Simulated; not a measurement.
# La4Bi4, PBE: a self-consistent calculation at fixed positions

Program: an electronic-structure code (development build), plane waves with its own PAW datasets. The cell is strained, with displaced atoms. It was generated, and needn't be a real material.

## Input

Lengths are in Å, energies in eV and positions fractional. Keys for the starting density, mixing and convergence are left out.

```yaml
crystal:
  lattice:
    - [-6.639949, -0.060145, -0.023332]
    - [0.023332, -0.014529, 6.597972]
    - [3.391785, 6.656535, 3.296123]
  atoms:
    - { symbol: La, position: [0.022657, 0.00181, 0.031858] }
    - { symbol: La, position: [0.555904, 0.462534, 0.064706] }
    - { symbol: La, position: [0.72432, 0.72643, 0.502402] }
    - { symbol: La, position: [0.249279, 0.240231, 0.516883] }
    - { symbol: Bi, position: [0.734458, 0.264676, 0.479503] }
    - { symbol: Bi, position: [0.274817, 0.751489, 0.525731] }
    - { symbol: Bi, position: [0.045103, 0.498637, 0.033464] }
    - { symbol: Bi, position: [0.499416, 0.993571, 0.006318] }
kpoints:
  mp_grid: { grid: [3, 3, 3], shift: [0.5, 0.0, 0.5] }
magnetization:
  spin_polarized: false
scf:
  occupations: { method: fermi_dirac }
  lower_state_search: "off"
hamiltonian:
  pseudopotentials: { kind: paw }
  xc: pbe
basis:
  ecutwfc: 420
```

## Result

- Free energy: -74593.9022 eV per cell, -9324.2378 eV per atom (its zero depends on the PAW datasets)
- Energy extrapolated to zero smearing: -74593.8851 eV per cell
- Valence electrons: 104
- k-points at the start of the run: 14
- Spin: not polarised

Electrons near each atom are the smooth valence density's integral over a sphere (radii in Å: La 1.40, Bi 1.40). The spheres may overlap, only waves up to 11 Å⁻¹ are summed, and the values aren't ionic charges.

| Atom | Electrons |
|---|---|
| La 1 | 8.15 |
| La 2 | 8.26 |
| La 3 | 8.17 |
| La 4 | 8.18 |
| Bi 5 | 13.14 |
| Bi 6 | 13.04 |
| Bi 7 | 13.03 |
| Bi 8 | 13.04 |

Long-wave Fourier components of the smooth valence density, as its integral over the cell times exp(-iG·r), in electrons:

| h k l | d, Å | Re | Im |
|---|---|---|---|
| 0 0 1 | 6.633 | -0.82 | -6.94 |
| 1 0 -1 | 5.981 | 0.03 | -1.35 |
| 0 1 0 | 5.918 | -1.57 | -1.60 |
| 0 1 1 | 5.897 | -1.00 | 2.44 |
| 1 0 0 | 5.894 | -4.57 | -1.95 |
| 1 -1 -1 | 4.697 | -0.08 | 0.46 |
| 1 1 0 | 4.663 | 0.51 | -3.65 |
| 1 -1 -2 | 3.850 | -17.6 | 1.12 |
| 1 1 -1 | 3.844 | -18.0 | 5.76 |
| 1 -1 0 | 3.816 | -17.7 | -1.29 |
| 1 1 1 | 3.787 | -17.0 | 3.13 |
| 1 0 -2 | 3.712 | 3.62 | -0.51 |
| 0 1 -1 | 3.681 | 4.73 | -3.69 |
| 0 1 2 | 3.666 | 4.50 | 3.91 |

This state isn't known to be the ground state.
